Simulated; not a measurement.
# PdMn3NAs4Sn2, a composed functional: a self-consistent calculation at fixed positions

Program: an electronic-structure code (development build), plane waves with its own PAW datasets. The cell is a stack of two films. It was generated, and needn't be a real material.

## Input

Lengths are in Å, energies in eV and positions fractional. Keys for the starting density, mixing and convergence are left out.

```yaml
crystal:
  lattice:
    - [4.017452, 0.048621, 0.035511]
    - [-0.048621, -3.921419, -0.017291]
    - [0.113845, 0.055433, 13.173525]
  atoms:
    - { symbol: Pd, position: [0.488031, 0.250107, 0.233775] }
    - { symbol: Mn, position: [0.978985, 0.245666, 0.077998] }
    - { symbol: Mn, position: [0.486264, 0.754098, 0.075786] }
    - { symbol: Mn, position: [0.984938, 0.749173, 0.230843] }
    - { symbol: "N", position: [0.984476, 0.745474, 0.076381] }
    - { symbol: As, position: [0.342485, 0.448262, 0.876974] }
    - { symbol: As, position: [0.824263, 0.943214, 0.451406] }
    - { symbol: As, position: [0.339368, 0.955693, 0.667206] }
    - { symbol: As, position: [0.834168, 0.467472, 0.664497] }
    - { symbol: Sn, position: [0.326053, 0.457082, 0.494059] }
    - { symbol: Sn, position: [0.829007, 0.961139, 0.834636] }
kpoints:
  mp_grid: { grid: [5, 5, 2], shift: [0.0, 0.5, 0.0] }
magnetization:
  spin_polarized: false
scf:
  occupations: { method: cold, width: 0.0112 }
  lower_state_search: "off"
hamiltonian:
  pseudopotentials: { kind: paw }
  xc:
    exchange: { pbe: { weight: 1.0, kappa: 1.145, mu: 0.1167 } }
    correlation: pbesol
basis:
  ecutwfc: 420
```

## Result

- Free energy: -50008.8362 eV per cell, -4546.2578 eV per atom (its zero depends on the PAW datasets)
- Energy extrapolated to zero smearing: -50008.8360 eV per cell
- Valence electrons: 156
- k-points at the start of the run: 26
- Spin: not polarised

Electrons near each atom are the smooth valence density's integral over a sphere (radii in Å: Pd 1.40, Mn 1.40, N 1.02, As 1.40, Sn 1.40). The spheres may overlap, only waves up to 11 Å⁻¹ are summed, and the values aren't ionic charges.

| Atom | Electrons |
|---|---|
| Pd 1 | 17.08 |
| Mn 2 | 14.66 |
| Mn 3 | 14.53 |
| Mn 4 | 14.23 |
| N 5 | 4.90 |
| As 6 | 13.87 |
| As 7 | 13.84 |
| As 8 | 13.90 |
| As 9 | 13.90 |
| Sn 10 | 12.16 |
| Sn 11 | 12.19 |

Long-wave Fourier components of the smooth valence density, as its integral over the cell times exp(-iG·r), in electrons:

| h k l | d, Å | Re | Im |
|---|---|---|---|
| 0 0 1 | 13.172 | 8.99 | -5.74 |
| 0 0 2 | 6.586 | -6.71 | -23.6 |
| 0 0 3 | 4.391 | -17.6 | -4.54 |
| 1 0 0 | 4.016 | 0.52 | 1.82 |
| 0 1 0 | 3.920 | 0.20 | 2.88 |
| 1 0 1 | 3.860 | 3.28 | -5.24 |
| 1 0 -1 | 3.823 | -1.87 | -1.08 |
| 0 1 -1 | 3.766 | -3.90 | 3.08 |
| 0 1 1 | 3.749 | -2.62 | -2.20 |
| 1 0 2 | 3.456 | -0.28 | -6.27 |
| 1 0 -2 | 3.403 | 3.15 | -0.81 |
| 0 1 -2 | 3.381 | -7.68 | 0.64 |
| 0 1 2 | 3.357 | -1.60 | 5.55 |
| 0 0 4 | 3.293 | -1.78 | 8.75 |

This state isn't known to be the ground state.
